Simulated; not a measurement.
# Sn2Lu2Hg2, PBEsol: a self-consistent calculation at fixed positions

Program: an electronic-structure code (development build), plane waves with its own PAW datasets. The cell is a known structure type with other elements put in, then strained and with its atoms displaced. It was generated, and needn't be a real material.

## Input

Lengths are in Å, energies in eV and positions fractional. Keys for the starting density, mixing and convergence are left out.

```yaml
crystal:
  lattice:
    - [4.759608, 0.002028, 0.003658]
    - [-2.378048, 4.126012, -0.002078]
    - [0.005707, -0.000449, 7.421922]
  atoms:
    - { symbol: Sn, position: [0.325058, 0.628061, 0.306534] }
    - { symbol: Sn, position: [0.688338, 0.31488, 0.786144] }
    - { symbol: Lu, position: [0.049007, 0.036179, 0.008002] }
    - { symbol: Lu, position: [0.008379, 0.048672, 0.525152] }
    - { symbol: Hg, position: [0.38676, 0.667822, 0.694418] }
    - { symbol: Hg, position: [0.667408, 0.311239, 0.198309] }
kpoints:
  mp_grid: { grid: [5, 4, 3], shift: [0.5, 0.5, 0.0] }
magnetization:
  spin_polarized: false
scf:
  occupations: { method: fermi_dirac, width: 0.0417 }
  lower_state_search: "off"
hamiltonian:
  pseudopotentials: { kind: paw }
  xc: pbesol
basis:
  ecutwfc: 420
```

## Result

- Free energy: -68460.1753 eV per cell, -11410.0292 eV per atom (its zero depends on the PAW datasets)
- Energy extrapolated to zero smearing: -68460.1660 eV per cell
- Valence electrons: 118
- k-points at the start of the run: 30
- Spin: not polarised

Electrons near each atom are the smooth valence density's integral over a sphere (radii in Å: Sn 1.40, Lu 1.40, Hg 1.40). The spheres may overlap, only waves up to 11 Å⁻¹ are summed, and the values aren't ionic charges.

| Atom | Electrons |
|---|---|
| Sn 1 | 12.38 |
| Sn 2 | 12.40 |
| Lu 3 | 22.81 |
| Lu 4 | 22.91 |
| Hg 5 | 18.81 |
| Hg 6 | 18.74 |

Long-wave Fourier components of the smooth valence density, as its integral over the cell times exp(-iG·r), in electrons:

| h k l | d, Å | Re | Im |
|---|---|---|---|
| 0 0 1 | 7.422 | -1.72 | 2.80 |
| 0 1 0 | 4.127 | 14.0 | -13.5 |
| 1 0 0 | 4.125 | 11.2 | -3.43 |
| 1 -1 0 | 4.122 | 16.2 | 8.81 |
| 0 0 2 | 3.711 | -1.50 | -15.5 |
| 1 0 1 | 3.607 | 5.44 | 6.46 |
| 0 1 -1 | 3.607 | 11.5 | -14.3 |
| 0 1 1 | 3.607 | -6.00 | -8.51 |
| 1 -1 1 | 3.606 | -11.3 | -15.0 |
| 1 0 -1 | 3.603 | -2.56 | 8.06 |
| 1 -1 -1 | 3.601 | 8.15 | -23.3 |
| 1 0 2 | 2.760 | 49.0 | -10.1 |
| 1 -1 2 | 2.760 | 45.7 | -4.10 |
| 0 1 -2 | 2.760 | 47.3 | -0.52 |

This state isn't known to be the ground state.
